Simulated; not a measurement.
# NiB3P4, PBE: a self-consistent calculation at fixed positions

Program: an electronic-structure code (development build), plane waves with its own PAW datasets. The cell is a known structure type with other elements put in, then strained and with its atoms displaced. It was generated, and needn't be a real material.

## Input

Lengths are in Å, energies in eV and positions fractional. Keys for the starting density, mixing and convergence are left out.

```yaml
crystal:
  lattice:
    - [-0.018537, 4.831891, -0.00427]
    - [4.865711, -0.018537, 0.204935]
    - [2.218049, 2.41096, -4.566196]
  atoms:
    - { symbol: Ni, position: [0.006763, 0.001644, 0.003155] }
    - { symbol: B, position: [0.513875, 0.511745, 0.996147] }
    - { symbol: P, position: [0.642587, 0.123043, 0.228222] }
    - { symbol: P, position: [0.86659, 0.880276, 0.77554] }
    - { symbol: P, position: [0.131842, 0.630644, 0.231783] }
    - { symbol: P, position: [0.359956, 0.353295, 0.761603] }
    - { symbol: B, position: [0.260998, 0.745921, 0.491776] }
    - { symbol: B, position: [0.748155, 0.255062, 0.502452] }
kpoints:
  mp_grid: { grid: [4, 4, 4], shift: [0.5, 0.0, 0.0] }
magnetization:
  spin_polarized: false
scf:
  occupations: { method: gaussian, width: 0.1523 }
  lower_state_search: "off"
hamiltonian:
  pseudopotentials: { kind: paw }
  xc: pbe
basis:
  ecutwfc: 420
```

## Result

- Free energy: -9329.2593 eV per cell, -1166.1574 eV per atom (its zero depends on the PAW datasets)
- Energy extrapolated to zero smearing: -9329.2453 eV per cell
- Valence electrons: 47
- k-points at the start of the run: 32
- Spin: not polarised

Electrons near each atom are the smooth valence density's integral over a sphere (radii in Å: Ni 1.38, B 1.15, P 1.39). The spheres may overlap, only waves up to 11 Å⁻¹ are summed, and the values aren't ionic charges.

| Atom | Electrons |
|---|---|
| Ni 1 | 19.15 |
| B 2 | 2.90 |
| P 3 | 5.17 |
| P 4 | 5.14 |
| P 5 | 5.01 |
| P 6 | 5.07 |
| B 7 | 2.71 |
| B 8 | 2.79 |

Long-wave Fourier components of the smooth valence density, as its integral over the cell times exp(-iG·r), in electrons:

| h k l | d, Å | Re | Im |
|---|---|---|---|
| 0 0 1 | 4.654 | 15.3 | -0.33 |
| 0 1 0 | 4.463 | 14.0 | -0.26 |
| 1 0 1 | 4.291 | 13.9 | -0.68 |
| 1 0 0 | 4.286 | 13.6 | -0.43 |
| 0 1 1 | 4.158 | 14.4 | 0.00 |
| 1 -1 0 | 3.437 | 12.9 | 0.01 |
| 1 1 1 | 3.411 | 12.8 | -1.08 |
| 1 -1 1 | 2.850 | 17.1 | 5.51 |
| 1 1 0 | 2.833 | 16.8 | 5.08 |
| 0 1 -1 | 2.722 | 11.7 | 0.17 |
| 1 -1 -1 | 2.686 | 16.1 | -5.48 |
| 1 1 2 | 2.676 | 16.3 | -6.42 |
| 1 0 2 | 2.612 | 11.5 | -0.72 |
| 1 0 -1 | 2.609 | 11.7 | -0.03 |

This state isn't known to be the ground state.
